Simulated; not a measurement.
# Lu4O6Te2, a composed functional: a self-consistent calculation at fixed positions

Program: an electronic-structure code (development build), plane waves with its own PAW datasets. The cell is a known structure type with other elements put in, then strained and with its atoms displaced. It was generated, and needn't be a real material.

## Input

Lengths are in Å, energies in eV and positions fractional. Keys for the starting density, mixing and convergence are left out.

```yaml
crystal:
  lattice:
    - [2.897239, 5.06102, -0.058324]
    - [-2.919213, 5.073707, -0.044928]
    - [-0.015082, -0.067113, 6.523088]
  atoms:
    - { symbol: Lu, position: [0.020161, 0.985546, 0.008611] }
    - { symbol: O, position: [0.27402, 0.096011, 0.261064] }
    - { symbol: O, position: [0.622515, 0.270396, 0.268718] }
    - { symbol: O, position: [0.116643, 0.637411, 0.250946] }
    - { symbol: O, position: [0.727527, 0.890422, 0.736804] }
    - { symbol: O, position: [0.384799, 0.735736, 0.728841] }
    - { symbol: O, position: [0.87837, 0.391383, 0.74496] }
    - { symbol: Lu, position: [0.320942, 0.334248, 0.620364] }
    - { symbol: Lu, position: [0.665648, 0.667494, 0.365317] }
    - { symbol: Te, position: [0.346794, 0.331597, 0.149574] }
    - { symbol: Te, position: [0.675431, 0.683462, 0.864428] }
    - { symbol: Lu, position: [0.992085, 0.012, 0.48213] }
kpoints:
  mp_grid: { grid: [4, 4, 3], shift: [0.0, 0.0, 0.0] }
magnetization:
  spin_polarized: false
scf:
  occupations: { method: tetrahedron }
  lower_state_search: "off"
hamiltonian:
  pseudopotentials: { kind: paw }
  xc: { exchange: rpbe, correlation: lyp }
basis:
  ecutwfc: 420
```

## Result

- Free energy: -76311.1795 eV per cell, -6359.2650 eV per atom (its zero depends on the PAW datasets)
- Valence electrons: 168
- k-points at the start of the run: 26
- Spin: not polarised

Electrons near each atom are the smooth valence density's integral over a sphere (radii in Å: Lu 1.40, O 0.95, Te 1.40). The spheres may overlap, only waves up to 11 Å⁻¹ are summed, and the values aren't ionic charges.

| Atom | Electrons |
|---|---|
| Lu 1 | 22.84 |
| O 2 | 5.84 |
| O 3 | 6.02 |
| O 4 | 5.90 |
| O 5 | 6.02 |
| O 6 | 5.84 |
| O 7 | 5.92 |
| Lu 8 | 22.83 |
| Lu 9 | 22.84 |
| Te 10 | 16.14 |
| Te 11 | 16.38 |
| Lu 12 | 22.98 |

Long-wave Fourier components of the smooth valence density, as its integral over the cell times exp(-iG·r), in electrons:

| h k l | d, Å | Re | Im |
|---|---|---|---|
| 0 0 1 | 6.522 | -16.4 | -5.97 |
| 1 1 0 | 5.066 | 6.30 | -1.19 |
| 0 1 0 | 5.054 | 9.46 | 2.13 |
| 1 0 0 | 5.035 | 7.96 | -1.24 |
| 1 1 -1 | 4.041 | 6.20 | 5.92 |
| 1 0 -1 | 4.013 | 6.44 | -0.24 |
| 0 1 -1 | 4.007 | 7.35 | 7.81 |
| 0 1 1 | 3.983 | 6.64 | 2.77 |
| 1 1 1 | 3.962 | 6.77 | -6.49 |
| 1 0 1 | 3.958 | 5.96 | -1.27 |
| 0 0 2 | 3.261 | 2.73 | 1.83 |
| 1 2 0 | 2.926 | 75.9 | -2.63 |
| 2 1 0 | 2.915 | 76.5 | -3.07 |
| 1 -1 0 | 2.908 | 75.0 | -1.36 |

This state isn't known to be the ground state.
